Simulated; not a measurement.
# KTaF3, r2SCAN: a self-consistent calculation at fixed positions

Program: an electronic-structure code (development build), plane waves with its own PAW datasets. The cell is disordered. It was generated, and needn't be a real material.

## Input

Lengths are in Å, energies in eV and positions fractional. Keys for the starting density, mixing and convergence are left out.

```yaml
crystal:
  lattice:
    - [3.193458, 0.271955, -0.108491]
    - [-0.30129, 5.065994, 0.781205]
    - [-0.260361, -0.592642, 4.243255]
  atoms:
    - { symbol: K, position: [0.707125, 0.582553, 0.897479] }
    - { symbol: Ta, position: [0.251468, 0.922225, 0.358725] }
    - { symbol: F, position: [0.697201, 0.170259, 0.639867] }
    - { symbol: F, position: [0.770153, 0.240371, 0.296488] }
    - { symbol: F, position: [0.171647, 0.484313, 0.381625] }
kpoints:
  mp_grid: { grid: [6, 4, 4], shift: [0.0, 0.0, 0.0] }
magnetization:
  spin_polarized: false
scf:
  occupations: { method: tetrahedron }
  lower_state_search: "off"
hamiltonian:
  pseudopotentials: { kind: paw }
  xc: r2scan
basis:
  ecutwfc: 500
```

## Result

- Free energy: -13909.3246 eV per cell, -2781.8649 eV per atom (its zero depends on the PAW datasets)
- Valence electrons: 43
- k-points at the start of the run: 52
- Spin: not polarised

Electrons near each atom are the smooth valence density's integral over a sphere (radii in Å: K 1.40, Ta 1.40, F 0.96). The spheres may overlap, only waves up to 11 Å⁻¹ are summed, and the values aren't ionic charges.

| Atom | Electrons |
|---|---|
| K 1 | 8.03 |
| Ta 2 | 10.79 |
| F 3 | 6.82 |
| F 4 | 6.86 |
| F 5 | 6.73 |

Long-wave Fourier components of the smooth valence density, as its integral over the cell times exp(-iG·r), in electrons:

| h k l | d, Å | Re | Im |
|---|---|---|---|
| 0 1 0 | 5.133 | -0.34 | -4.59 |
| 0 0 1 | 4.268 | -10.6 | -8.29 |
| 0 1 1 | 3.314 | -6.24 | 3.10 |
| 0 1 -1 | 3.250 | -4.32 | 7.11 |
| 1 0 0 | 3.188 | -0.01 | 4.37 |
| 1 1 0 | 2.735 | 7.25 | -1.72 |
| 1 0 -1 | 2.695 | 6.88 | 10.0 |
| 1 -1 0 | 2.682 | -11.5 | -1.55 |
| 0 2 0 | 2.566 | 2.59 | -2.85 |
| 1 0 1 | 2.433 | -9.46 | 1.14 |
| 1 1 -1 | 2.392 | -2.29 | -3.07 |
| 1 -1 -1 | 2.380 | 7.42 | -8.94 |
| 1 1 1 | 2.223 | -4.37 | -7.43 |
| 0 2 1 | 2.219 | 7.04 | -4.23 |

This state isn't known to be the ground state.
